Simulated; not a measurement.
# Pb2Bi2Cl2O4, PBEsol: a self-consistent calculation at fixed positions

Program: an electronic-structure code (development build), plane waves with its own PAW datasets. The cell is strained, with displaced atoms. It was generated, and needn't be a real material.

## Input

Lengths are in Å, energies in eV and positions fractional. Keys for the starting density, mixing and convergence are left out.

```yaml
crystal:
  lattice:
    - [-5.449057, 0.125811, 0.068914]
    - [0.124648, -5.681325, -0.018888]
    - [2.648444, -0.041858, 6.417253]
  atoms:
    - { symbol: Pb, position: [0.373039, 0.750232, 0.771502] }
    - { symbol: Pb, position: [0.613834, 0.248655, 0.231529] }
    - { symbol: Bi, position: [0.093445, 0.749665, 0.185397] }
    - { symbol: Bi, position: [0.917052, 0.245034, 0.819235] }
    - { symbol: Cl, position: [0.753092, 0.752366, 0.503394] }
    - { symbol: Cl, position: [0.249646, 0.247543, 0.498442] }
    - { symbol: O, position: [0.749486, 0.999135, 0.99388] }
    - { symbol: O, position: [0.249875, 0.496048, 0.004381] }
    - { symbol: O, position: [0.253008, 0.000762, 0.00089] }
    - { symbol: O, position: [0.749215, 0.503234, 0.99578] }
kpoints:
  mp_grid: { grid: [4, 3, 3], shift: [0.0, 0.0, 0.0] }
magnetization:
  spin_polarized: false
scf:
  occupations: { method: tetrahedron }
  lower_state_search: "off"
hamiltonian:
  pseudopotentials: { kind: paw }
  xc: pbesol
basis:
  ecutwfc: 420
```

## Result

- Free energy: -52361.0881 eV per cell, -5236.1088 eV per atom (its zero depends on the PAW datasets)
- Valence electrons: 96
- k-points at the start of the run: 19
- Spin: not polarised

Electrons near each atom are the smooth valence density's integral over a sphere (radii in Å: Pb 1.40, Bi 1.40, Cl 1.28, O 0.95). The spheres may overlap, only waves up to 11 Å⁻¹ are summed, and the values aren't ionic charges.

| Atom | Electrons |
|---|---|
| Pb 1 | 11.84 |
| Pb 2 | 11.83 |
| Bi 3 | 12.64 |
| Bi 4 | 12.68 |
| Cl 5 | 6.15 |
| Cl 6 | 6.15 |
| O 7 | 5.58 |
| O 8 | 5.59 |
| O 9 | 5.59 |
| O 10 | 5.56 |

Long-wave Fourier components of the smooth valence density, as its integral over the cell times exp(-iG·r), in electrons:

| h k l | d, Å | Re | Im |
|---|---|---|---|
| 0 0 1 | 6.450 | 23.8 | 0.09 |
| 0 1 0 | 5.677 | 0.63 | -0.02 |
| 1 0 0 | 5.060 | 3.72 | -1.25 |
| 1 0 -1 | 4.973 | 2.70 | -1.15 |
| 0 1 -1 | 4.274 | 0.70 | -0.53 |
| 0 1 1 | 4.249 | -0.75 | 0.31 |
| 1 -1 0 | 3.862 | -13.2 | -0.06 |
| 1 -1 -1 | 3.815 | 13.6 | 0.18 |
| 1 1 0 | 3.697 | 13.1 | 0.45 |
| 1 1 -1 | 3.671 | -13.2 | -0.62 |
| 1 0 1 | 3.415 | 6.71 | 0.45 |
| 1 0 -2 | 3.335 | 6.39 | 0.54 |
| 0 0 2 | 3.225 | -0.17 | 0.83 |
| 1 -1 1 | 2.969 | -33.9 | 0.74 |

This state isn't known to be the ground state.
